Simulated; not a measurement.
# Zn2Hg2, r2SCAN: a self-consistent calculation at fixed positions

Program: an electronic-structure code (development build), plane waves with its own PAW datasets. The cell is a known structure type with other elements put in, at an estimated volume. It was generated, and needn't be a real material.

## Input

Lengths are in Å, energies in eV and positions fractional. Keys for the starting density, mixing and convergence are left out.

```yaml
crystal:
  lattice:
    - [4.582847, 0.0, 0.0]
    - [0.0, 4.582847, 0.0]
    - [0.0, 0.0, 3.74005]
  atoms:
    - { symbol: Zn, position: [0.0, 0.5, 0.5] }
    - { symbol: Zn, position: [0.5, 0.0, 0.5] }
    - { symbol: Hg, position: [0.0, 0.0, 0.0] }
    - { symbol: Hg, position: [0.5, 0.5, 0.0] }
kpoints:
  mp_grid: { grid: [4, 4, 5], shift: [0.0, 0.0, 0.5] }
magnetization:
  spin_polarized: false
scf:
  occupations: { method: fermi_dirac }
  lower_state_search: "off"
hamiltonian:
  pseudopotentials: { kind: paw }
  xc: r2scan
basis:
  ecutwfc: 500
```

## Result

- Free energy: -34306.1616 eV per cell, -8576.5404 eV per atom (its zero depends on the PAW datasets)
- Energy extrapolated to zero smearing: -34306.1391 eV per cell
- Valence electrons: 64
- k-points at the start of the run: 18
- Spin: not polarised

Electrons near each atom are the smooth valence density's integral over a sphere (radii in Å: Zn 1.40, Hg 1.40). The spheres may overlap, only waves up to 11 Å⁻¹ are summed, and the values aren't ionic charges.

| Atom | Electrons |
|---|---|
| Zn 1 | 11.09 |
| Zn 2 | 11.09 |
| Hg 3 | 18.65 |
| Hg 4 | 18.65 |

Long-wave Fourier components of the smooth valence density, as its integral over the cell times exp(-iG·r), in electrons:

| h k l | d, Å | Re | Im |
|---|---|---|---|
| 0 0 1 | 3.740 | 10.5 | 0.00 |
| 1 1 0 | 3.241 | 9.09 | 0.00 |
| 1 -1 0 | 3.241 | 9.09 | 0.00 |
| 1 1 1 | 2.449 | 35.3 | 0.00 |
| 1 1 -1 | 2.449 | 35.3 | 0.00 |
| 1 -1 1 | 2.449 | 35.3 | 0.00 |
| 1 -1 -1 | 2.449 | 35.3 | 0.00 |
| 0 2 0 | 2.291 | 33.0 | 0.00 |
| 2 0 0 | 2.291 | 33.0 | 0.00 |
| 0 2 1 | 1.954 | 2.35 | 0.00 |
| 0 2 -1 | 1.954 | 2.35 | 0.00 |
| 2 0 1 | 1.954 | 2.35 | 0.00 |
| 2 0 -1 | 1.954 | 2.35 | 0.00 |
| 0 0 2 | 1.870 | 26.0 | 0.00 |

This state isn't known to be the ground state.
